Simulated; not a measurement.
# Nb4Ir4, r2SCAN: a self-consistent calculation at fixed positions

Program: an electronic-structure code (development build), plane waves with its own PAW datasets. The cell is strained, with displaced atoms. It was generated, and needn't be a real material.

## Input

Lengths are in Å, energies in eV and positions fractional. Keys for the starting density, mixing and convergence are left out.

```yaml
crystal:
  lattice:
    - [4.005517, 0.034038, -0.038831]
    - [0.034038, 4.071451, 0.023093]
    - [-0.074423, 0.044259, 7.983576]
  atoms:
    - { symbol: Nb, position: [0.990323, 0.523179, 0.246221] }
    - { symbol: Nb, position: [0.005152, 0.465321, 0.751852] }
    - { symbol: Nb, position: [0.541089, 0.994455, 0.245384] }
    - { symbol: Nb, position: [0.535169, 0.955447, 0.744833] }
    - { symbol: Ir, position: [0.499408, 0.494912, 0.006515] }
    - { symbol: Ir, position: [0.488766, 0.511887, 0.503463] }
    - { symbol: Ir, position: [0.971076, 0.965604, 0.998931] }
    - { symbol: Ir, position: [0.022719, 0.984236, 0.499528] }
kpoints:
  mp_grid: { grid: [5, 5, 3], shift: [0.0, 0.5, 0.5] }
magnetization:
  spin_polarized: false
scf:
  occupations: { method: fermi_dirac }
  lower_state_search: "off"
hamiltonian:
  pseudopotentials: { kind: paw }
  xc: r2scan
basis:
  ecutwfc: 500
```

## Result

- Free energy: -66053.1464 eV per cell, -8256.6433 eV per atom (its zero depends on the PAW datasets)
- Energy extrapolated to zero smearing: -66053.0309 eV per cell
- Valence electrons: 120
- k-points at the start of the run: 38
- Spin: not polarised

Electrons near each atom are the smooth valence density's integral over a sphere (radii in Å: Nb 1.40, Ir 1.40). The spheres may overlap, only waves up to 11 Å⁻¹ are summed, and the values aren't ionic charges.

| Atom | Electrons |
|---|---|
| Nb 1 | 11.52 |
| Nb 2 | 11.44 |
| Nb 3 | 11.52 |
| Nb 4 | 11.50 |
| Ir 5 | 16.16 |
| Ir 6 | 16.14 |
| Ir 7 | 16.20 |
| Ir 8 | 16.13 |

Long-wave Fourier components of the smooth valence density, as the integral over the cell of the density times exp(-iG·r), in electrons:

| h k l | d, Å | Re | Im |
|---|---|---|---|
| 0 0 1 | 7.982 | 0.36 | -0.24 |
| 0 1 0 | 4.071 | -0.36 | 6.67 |
| 1 0 0 | 4.005 | 0.18 | 4.04 |
| 0 0 2 | 3.991 | 14.7 | -2.64 |
| 0 1 1 | 3.643 | 0.41 | 0.11 |
| 0 1 -1 | 3.610 | -1.47 | -0.01 |
| 1 0 -1 | 3.607 | -0.84 | 4.37 |
| 1 0 1 | 3.552 | 1.26 | 4.71 |
| 1 1 0 | 2.879 | 12.1 | 4.05 |
| 0 1 2 | 2.866 | 0.03 | 2.59 |
| 1 0 -2 | 2.854 | -0.73 | -5.58 |
| 0 1 -2 | 2.834 | -0.33 | 1.05 |
| 1 -1 0 | 2.831 | 13.4 | 3.70 |
| 1 0 2 | 2.800 | -0.39 | -1.54 |

This state isn't known to be the ground state.
